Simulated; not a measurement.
# EuCo2Sb2, a composed functional: a self-consistent calculation at fixed positions

Program: an electronic-structure code (development build), plane waves with its own PAW datasets. The cell is a known structure type with other elements put in, then strained and with its atoms displaced. It was generated, and needn't be a real material.

## Input

Lengths are in Å, energies in eV and positions fractional. Keys for the starting density, mixing and convergence are left out.

```yaml
crystal:
  lattice:
    - [0.016395, 4.017858, -0.012391]
    - [4.051657, 0.016395, -0.002281]
    - [2.037367, 2.03528, -6.067807]
  atoms:
    - { symbol: Eu, position: [0.022805, 0.048208, 0.995352] }
    - { symbol: Co, position: [0.755248, 0.275723, 0.469612] }
    - { symbol: Co, position: [0.262227, 0.690297, 0.51428] }
    - { symbol: Sb, position: [0.318749, 0.36441, 0.308126] }
    - { symbol: Sb, position: [0.655943, 0.624389, 0.679688] }
kpoints:
  mp_grid: { grid: [5, 5, 3], shift: [0.5, 0.0, 0.5] }
magnetization:
  spin_polarized: false
scf:
  occupations: { method: fermi_dirac }
  lower_state_search: "off"
hamiltonian:
  pseudopotentials: { kind: paw }
  xc:
    exchange: { pbe: { weight: 1.0, kappa: 0.891, mu: 0.1442 } }
    correlation: pbe
basis:
  ecutwfc: 420
```

## Result

- Free energy: -31702.2087 eV per cell, -6340.4417 eV per atom (its zero depends on the PAW datasets)
- Energy extrapolated to zero smearing: -31701.7226 eV per cell
- Valence electrons: 81
- k-points at the start of the run: 38
- Spin: not polarised

Electrons near each atom are the smooth valence density's integral over a sphere (radii in Å: Eu 1.40, Co 1.39, Sb 1.40). The spheres may overlap, only waves up to 11 Å⁻¹ are summed, and the values aren't ionic charges.

| Atom | Electrons |
|---|---|
| Eu 1 | 14.70 |
| Co 2 | 17.50 |
| Co 3 | 17.57 |
| Sb 4 | 13.79 |
| Sb 5 | 13.71 |

Long-wave Fourier components of the smooth valence density, as its integral over the cell times exp(-iG·r), in electrons:

| h k l | d, Å | Re | Im |
|---|---|---|---|
| 0 0 1 | 6.060 | -26.9 | -1.54 |
| 0 1 1 | 3.844 | 6.26 | -3.25 |
| 0 1 0 | 3.841 | -10.9 | -4.82 |
| 1 0 1 | 3.821 | 3.25 | -2.87 |
| 1 0 0 | 3.807 | 0.51 | -2.45 |
| 0 0 2 | 3.030 | 21.5 | 2.08 |
| 1 1 1 | 2.865 | 0.73 | -3.66 |
| 0 1 2 | 2.862 | 26.1 | -0.30 |
| 0 1 -1 | 2.859 | 34.5 | -2.51 |
| 1 0 2 | 2.858 | 18.0 | 1.43 |
| 1 -1 0 | 2.841 | 2.19 | 6.02 |
| 1 0 -1 | 2.840 | 22.9 | -0.56 |
| 1 1 2 | 2.595 | 23.4 | -1.03 |
| 1 1 0 | 2.585 | 25.4 | -2.95 |

This state isn't known to be the ground state.
